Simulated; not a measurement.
# Si2B, a composed functional: a self-consistent calculation at fixed positions

Program: an electronic-structure code (development build), plane waves with its own PAW datasets. The cell is a known structure type with other elements put in, at an estimated volume. It was generated, and needn't be a real material.

## Input

Lengths are in Å, energies in eV and positions fractional. Keys for the starting density, mixing and convergence are left out.

```yaml
crystal:
  lattice:
    - [1.627481, 2.818876, 0.0]
    - [-1.627481, 2.818876, 0.0]
    - [0.0, 0.0, 4.286867]
  atoms:
    - { symbol: Si, position: [0.3333, 0.3334, 0.432] }
    - { symbol: Si, position: [0.6667, 0.6666, 0.568] }
    - { symbol: B, position: [0.0, 0.0, 0.0] }
kpoints:
  mp_grid: { grid: [4, 4, 3], shift: [0, 0, 0] }
magnetization:
  spin_polarized: false
scf:
  occupations: { method: fermi_dirac }
hamiltonian:
  pseudopotentials: { kind: paw }
  xc:
    exchange: pbe
    correlation: pbe
    exx: { coeff: 0.302, omega: 0.182 }
basis:
  ecutwfc: 420
```

## Result

The hybrid ran on the mesh above. Its free energy and density were then corrected to a 6×6×4 mesh, by adding the change that a PBE run showed between the two meshes.

- Free energy: -1421.3986 eV per cell, -473.7995 eV per atom (its zero depends on the PAW datasets)
- Valence electrons: 11
- k-points at the start of the run: 17
- Spin: not polarised

Electrons near each atom are the smooth valence density's integral over a sphere (radii in Å: Si 1.40, B 1.15). The spheres may overlap, only waves up to 11 Å⁻¹ are summed, and the values aren't ionic charges.

| Atom | Electrons |
|---|---|
| Si 1 | 4.50 |
| Si 2 | 4.50 |
| B 3 | 2.15 |

Long-wave Fourier components of the smooth valence density, as its integral over the cell times exp(-iG·r), in electrons:

| h k l | d, Å | Re | Im |
|---|---|---|---|
| 0 0 1 | 4.287 | -2.06 | 0.00 |
| 0 1 0 | 2.819 | 0.12 | 0.00 |
| 1 0 0 | 2.819 | 0.12 | 0.00 |
| 1 1 0 | 2.819 | 0.12 | 0.00 |
| 0 1 1 | 2.355 | 0.91 | 0.00 |
| 0 1 -1 | 2.355 | 1.30 | 0.00 |
| 1 1 1 | 2.355 | 1.30 | 0.00 |
| 1 1 -1 | 2.355 | 0.91 | 0.00 |
| 1 0 1 | 2.355 | 0.91 | 0.00 |
| 1 0 -1 | 2.355 | 1.30 | 0.00 |
| 0 0 2 | 2.143 | 1.11 | 0.00 |
| 0 1 2 | 1.706 | -0.10 | 0.00 |
| 0 1 -2 | 1.706 | 0.24 | 0.00 |
| 1 0 2 | 1.706 | -0.10 | 0.00 |

This state isn't known to be the ground state.
